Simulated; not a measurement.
# LiFeSe2S8, PBEsol: a self-consistent calculation at fixed positions

Program: an electronic-structure code (development build), plane waves with its own PAW datasets. The cell is a known structure type with other elements put in, at an estimated volume. It was generated, and needn't be a real material.

## Input

Lengths are in Å, energies in eV and positions fractional. Keys for the starting density, mixing and convergence are left out.

```yaml
crystal:
  lattice:
    - [4.84713373, 3.19471494, 0.0]
    - [4.84713373, -3.19471494, 0.0]
    - [0.35982243, 0.0, -8.44404686]
  atoms:
    - { symbol: Li, position: [0.0, 0.0, 0.5] }
    - { symbol: Fe, position: [0.0, 0.0, 0.0], spin: 4.0 }
    - { symbol: Se, position: [0.3652, 0.3652, 0.77589] }
    - { symbol: Se, position: [0.6348, 0.6348, 0.22411] }
    - { symbol: S, position: [0.2362, 0.2362, 0.9565] }
    - { symbol: S, position: [0.7638, 0.7638, 0.0435] }
    - { symbol: S, position: [0.2862, 0.2862, 0.5754] }
    - { symbol: S, position: [0.7138, 0.7138, 0.4246] }
    - { symbol: S, position: [0.7285, 0.2359, 0.7952] }
    - { symbol: S, position: [0.7641, 0.2715, 0.2048] }
    - { symbol: S, position: [0.2715, 0.7641, 0.2048] }
    - { symbol: S, position: [0.2359, 0.7285, 0.7952] }
kpoints:
  mp_grid: { grid: [4, 4, 2], shift: [0.5, 0.5, 0.0] }
magnetization:
  spin_polarized: true
scf:
  occupations: { method: methfessel_paxton, width: 0.0541 }
hamiltonian:
  pseudopotentials: { kind: paw }
  xc: pbesol
basis:
  ecutwfc: 420
```

## Result

- Free energy: -22570.9090 eV per cell, -1880.9091 eV per atom (its zero depends on the PAW datasets)
- Energy extrapolated to zero smearing: -22570.9093 eV per cell
- Valence electrons: 99
- k-points at the start of the run: 12
- Spin: collinear
- Total spin moment of the cell: about 3.2 μB

Electrons near each atom are the smooth valence density's integral over a sphere (radii in Å: Li 1.40, Fe 1.40, Se 1.40, S 1.32). The spheres may overlap, only waves up to 11 Å⁻¹ are summed, and the values aren't ionic charges. The spin moments are the program's own, from other spheres that don't overlap.

| Atom | Electrons | Spin moment, μB |
|---|---|---|
| Li 1 | 2.27 | 0.01 |
| Fe 2 | 15.73 | 2.52 |
| Se 3 | 16.95 | 0.01 |
| Se 4 | 16.95 | 0.01 |
| S 5 | 5.71 | 0.05 |
| S 6 | 5.71 | 0.05 |
| S 7 | 5.70 | 0.01 |
| S 8 | 5.70 | 0.01 |
| S 9 | 5.66 | 0.03 |
| S 10 | 5.66 | 0.03 |
| S 11 | 5.66 | 0.03 |
| S 12 | 5.66 | 0.03 |

Long-wave Fourier components of the smooth valence density, as its integral over the cell times exp(-iG·r), in electrons:

| h k l | d, Å | Re | Im |
|---|---|---|---|
| 0 0 1 | 8.444 | 24.2 | 0.00 |
| 0 1 0 | 5.333 | -3.61 | 0.00 |
| 1 0 0 | 5.333 | -3.61 | 0.00 |
| 1 1 0 | 4.843 | 13.1 | 0.00 |
| 0 1 1 | 4.558 | 36.1 | 0.00 |
| 1 0 1 | 4.558 | 36.1 | 0.00 |
| 0 1 -1 | 4.462 | -14.3 | 0.00 |
| 1 0 -1 | 4.462 | -14.3 | 0.00 |
| 1 1 1 | 4.280 | -15.8 | 0.00 |
| 0 0 2 | 4.222 | -10.7 | 0.00 |
| 1 1 -1 | 4.126 | 42.5 | 0.00 |
| 1 0 2 | 3.349 | 31.6 | 0.00 |
| 0 1 2 | 3.349 | 31.6 | 0.00 |
| 0 1 -2 | 3.273 | 24.0 | 0.00 |

This state isn't known to be the ground state.
